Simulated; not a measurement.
# Se2Fe2S4Ba2Rh2, r2SCAN +U: a self-consistent calculation at fixed positions

Program: an electronic-structure code (development build), plane waves with its own PAW datasets. The cell is a stack of two films. It was generated, and needn't be a real material.

## Input

Lengths are in Å, energies in eV and positions fractional. Keys for the starting density, mixing and convergence are left out.

```yaml
crystal:
  lattice:
    - [4.328841, -0.152669, -0.02589]
    - [0.184723, -5.015323, 0.029219]
    - [-0.083793, -0.078158, 12.917851]
  atoms:
    - { symbol: Se, position: [0.226161, 0.224524, 0.217355] }
    - { symbol: Se, position: [0.701467, 0.677113, 0.075255] }
    - { symbol: Fe, position: [0.231513, 0.962296, 0.070366] }
    - { symbol: Fe, position: [0.695335, 0.974585, 0.218772] }
    - { symbol: S, position: [0.140736, 0.308799, 0.438687] }
    - { symbol: S, position: [0.671223, 0.805951, 0.434163] }
    - { symbol: S, position: [0.131015, 0.824792, 0.855537] }
    - { symbol: S, position: [0.642647, 0.301372, 0.664574] }
    - { symbol: Ba, position: [0.143973, 0.813229, 0.632029] }
    - { symbol: Ba, position: [0.625094, 0.332303, 0.884261] }
    - { symbol: Rh, position: [0.139877, 0.81866, 0.375993] }
    - { symbol: Rh, position: [0.635238, 0.31909, 0.491818] }
kpoints:
  mp_grid: { grid: [4, 4, 2], shift: [0.0, 0.5, 0.0] }
magnetization:
  spin_polarized: false
scf:
  occupations: { method: methfessel_paxton, width: 0.0184 }
  lower_state_search: "off"
hamiltonian:
  pseudopotentials: { kind: paw }
  xc: r2scan
  hubbard:
    projectors: all-electron-ortho-atomic
    sites: [{ species: Fe, l: d, u_eff: 1.73 }]
basis:
  ecutwfc: 500
```

## Result

- Free energy: -48313.2207 eV per cell, -4026.1017 eV per atom (its zero depends on the PAW datasets)
- Energy extrapolated to zero smearing: -48313.2206 eV per cell
- Valence electrons: 142
- k-points at the start of the run: 16
- Spin: not polarised

Electrons near each atom are the smooth valence density's integral over a sphere (radii in Å: Se 1.40, Fe 1.40, S 1.32, Ba 1.40, Rh 1.40). The spheres may overlap, only waves up to 11 Å⁻¹ are summed, and the values aren't ionic charges.

| Atom | Electrons |
|---|---|
| Se 1 | 15.09 |
| Se 2 | 15.08 |
| Fe 3 | 15.37 |
| Fe 4 | 15.41 |
| S 5 | 5.50 |
| S 6 | 5.54 |
| S 7 | 5.28 |
| S 8 | 5.47 |
| Ba 9 | 7.37 |
| Ba 10 | 7.36 |
| Rh 11 | 16.31 |
| Rh 12 | 16.48 |

Eigenvalues of the Hubbard occupation matrices (for one spin):

- Fe 3 3d: 0.27 0.36 0.89 0.94 0.96
- Fe 4 3d: 0.28 0.35 0.87 0.94 0.97

Long-wave Fourier components of the smooth valence density, as its integral over the cell times exp(-iG·r), in electrons:

| h k l | d, Å | Re | Im |
|---|---|---|---|
| 0 0 1 | 12.916 | -3.25 | -38.8 |
| 0 0 2 | 6.458 | 9.70 | -10.2 |
| 0 1 0 | 5.005 | 23.3 | 4.65 |
| 0 1 1 | 4.687 | 13.9 | -10.0 |
| 0 1 -1 | 4.648 | 5.47 | 33.8 |
| 1 0 0 | 4.320 | -4.85 | -1.21 |
| 0 0 3 | 4.306 | -15.2 | -13.5 |
| 1 0 -1 | 4.113 | 3.68 | 0.36 |
| 1 0 1 | 4.081 | -8.95 | -3.81 |
| 0 1 2 | 3.981 | -15.5 | -1.21 |
| 0 1 -2 | 3.932 | -13.8 | 14.2 |
| 1 0 -2 | 3.613 | -12.3 | -0.15 |
| 1 0 2 | 3.569 | -0.91 | 16.3 |
| 1 1 0 | 3.394 | 9.53 | -3.28 |

This state isn't known to be the ground state.
